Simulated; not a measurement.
# IAg, HSE06: a self-consistent calculation at fixed positions

Program: an electronic-structure code (development build), plane waves with its own PAW datasets. The cell is a known structure type with other elements put in, at an estimated volume. It was generated, and needn't be a real material.

## Input

Lengths are in Å, energies in eV and positions fractional. Keys for the starting density, mixing and convergence are left out.

```yaml
crystal:
  lattice:
    - [3.790964, 0.0, 0.0]
    - [0.0, 3.790964, 0.0]
    - [0.0, 0.0, 3.790964]
  atoms:
    - { symbol: I, position: [0.5, 0.5, 0.5] }
    - { symbol: Ag, position: [0.0, 0.0, 0.0] }
kpoints:
  mp_grid: { grid: [3, 3, 3], shift: [0, 0, 0] }
magnetization:
  spin_polarized: false
scf:
  occupations: { method: gaussian, width: 0.1555 }
hamiltonian:
  pseudopotentials: { kind: paw }
  xc: hse06
basis:
  ecutwfc: 420
```

## Result

The hybrid ran on the mesh above. Its free energy and density were then corrected to a 5×5×5 mesh, by adding the change that a PBE run showed between the two meshes.

- Free energy: -15111.4139 eV per cell, -7555.7070 eV per atom (its zero depends on the PAW datasets)
- Valence electrons: 36
- k-points at the start of the run: 4
- Spin: not polarised

Electrons near each atom are the smooth valence density's integral over a sphere (radii in Å: I 1.40, Ag 1.40). The spheres may overlap, only waves up to 11 Å⁻¹ are summed, and the values aren't ionic charges.

| Atom | Electrons |
|---|---|
| I 1 | 15.11 |
| Ag 2 | 17.75 |

Long-wave Fourier components of the smooth valence density, as its integral over the cell times exp(-iG·r), in electrons:

| h k l | d, Å | Re | Im |
|---|---|---|---|
| 0 0 1 | 3.791 | 2.44 | 0.00 |
| 0 1 0 | 3.791 | 2.44 | 0.00 |
| 1 0 0 | 3.791 | 2.44 | 0.00 |
| 0 1 1 | 2.681 | 20.7 | 0.00 |
| 0 1 -1 | 2.681 | 20.7 | 0.00 |
| 1 0 1 | 2.681 | 20.7 | 0.00 |
| 1 0 -1 | 2.681 | 20.7 | 0.00 |
| 1 1 0 | 2.681 | 20.7 | 0.00 |
| 1 -1 0 | 2.681 | 20.7 | 0.00 |
| 1 1 1 | 2.189 | 2.29 | 0.00 |
| 1 1 -1 | 2.189 | 2.29 | 0.00 |
| 1 -1 1 | 2.189 | 2.29 | 0.00 |
| 1 -1 -1 | 2.189 | 2.29 | 0.00 |
| 0 0 2 | 1.895 | 13.8 | 0.00 |

This state isn't known to be the ground state.
